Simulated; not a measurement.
# Ge2YbMg2, a composed functional: a self-consistent calculation at fixed positions

Program: an electronic-structure code (development build), plane waves with its own PAW datasets. The cell is a known structure type with other elements put in, at an estimated volume. It was generated, and needn't be a real material.

## Input

Lengths are in Å, energies in eV and positions fractional. Keys for the starting density, mixing and convergence are left out.

```yaml
crystal:
  lattice:
    - [0.0, 4.134305, 0.0]
    - [4.134305, 0.0, 0.0]
    - [2.067153, 2.067153, -5.12208]
  atoms:
    - { symbol: Ge, position: [0.375, 0.375, 0.25] }
    - { symbol: Ge, position: [0.625, 0.625, 0.75] }
    - { symbol: Yb, position: [0.0, 0.0, 0.0] }
    - { symbol: Mg, position: [0.75, 0.25, 0.5] }
    - { symbol: Mg, position: [0.25, 0.75, 0.5] }
kpoints:
  mp_grid: { grid: [3, 3, 2], shift: [0, 0, 0] }
magnetization:
  spin_polarized: false
scf:
  occupations: { method: fermi_dirac, width: 0.0544 }
hamiltonian:
  pseudopotentials: { kind: paw }
  xc: { exchange: pbesol, correlation: pbesol, exx: { coeff: 0.115 } }
basis:
  ecutwfc: 420
```

## Result

The hybrid ran on the mesh above. Its free energy and density were then corrected to a 5×5×4 mesh, by adding the change that a PBEsol run showed between the two meshes.

- Free energy: -26037.0138 eV per cell, -5207.4028 eV per atom (its zero depends on the PAW datasets)
- Valence electrons: 72
- k-points at the start of the run: 8
- Spin: not polarised

Electrons near each atom are the smooth valence density's integral over a sphere (radii in Å: Ge 1.40, Yb 1.40, Mg 1.40). The spheres may overlap, only waves up to 11 Å⁻¹ are summed, and the values aren't ionic charges.

| Atom | Electrons |
|---|---|
| Ge 1 | 13.34 |
| Ge 2 | 13.34 |
| Yb 3 | 22.19 |
| Mg 4 | 9.58 |
| Mg 5 | 9.58 |

Long-wave Fourier components of the smooth valence density, as its integral over the cell times exp(-iG·r), in electrons:

| h k l | d, Å | Re | Im |
|---|---|---|---|
| 0 0 1 | 5.122 | 3.30 | 0.00 |
| 0 1 0 | 3.834 | 3.07 | 0.00 |
| 0 1 1 | 3.834 | 3.07 | 0.00 |
| 1 0 1 | 3.834 | 3.07 | 0.00 |
| 1 0 0 | 3.834 | 3.07 | 0.00 |
| 1 1 1 | 2.923 | 21.3 | 0.00 |
| 1 -1 0 | 2.923 | 21.3 | 0.00 |
| 0 1 2 | 2.633 | 28.0 | 0.00 |
| 0 1 -1 | 2.633 | 28.0 | 0.00 |
| 1 0 2 | 2.633 | 28.0 | 0.00 |
| 1 0 -1 | 2.633 | 28.0 | 0.00 |
| 0 0 2 | 2.561 | 10.3 | 0.00 |
| 1 1 2 | 2.539 | 27.9 | 0.00 |
| 1 -1 1 | 2.539 | 27.9 | 0.00 |

This state isn't known to be the ground state.
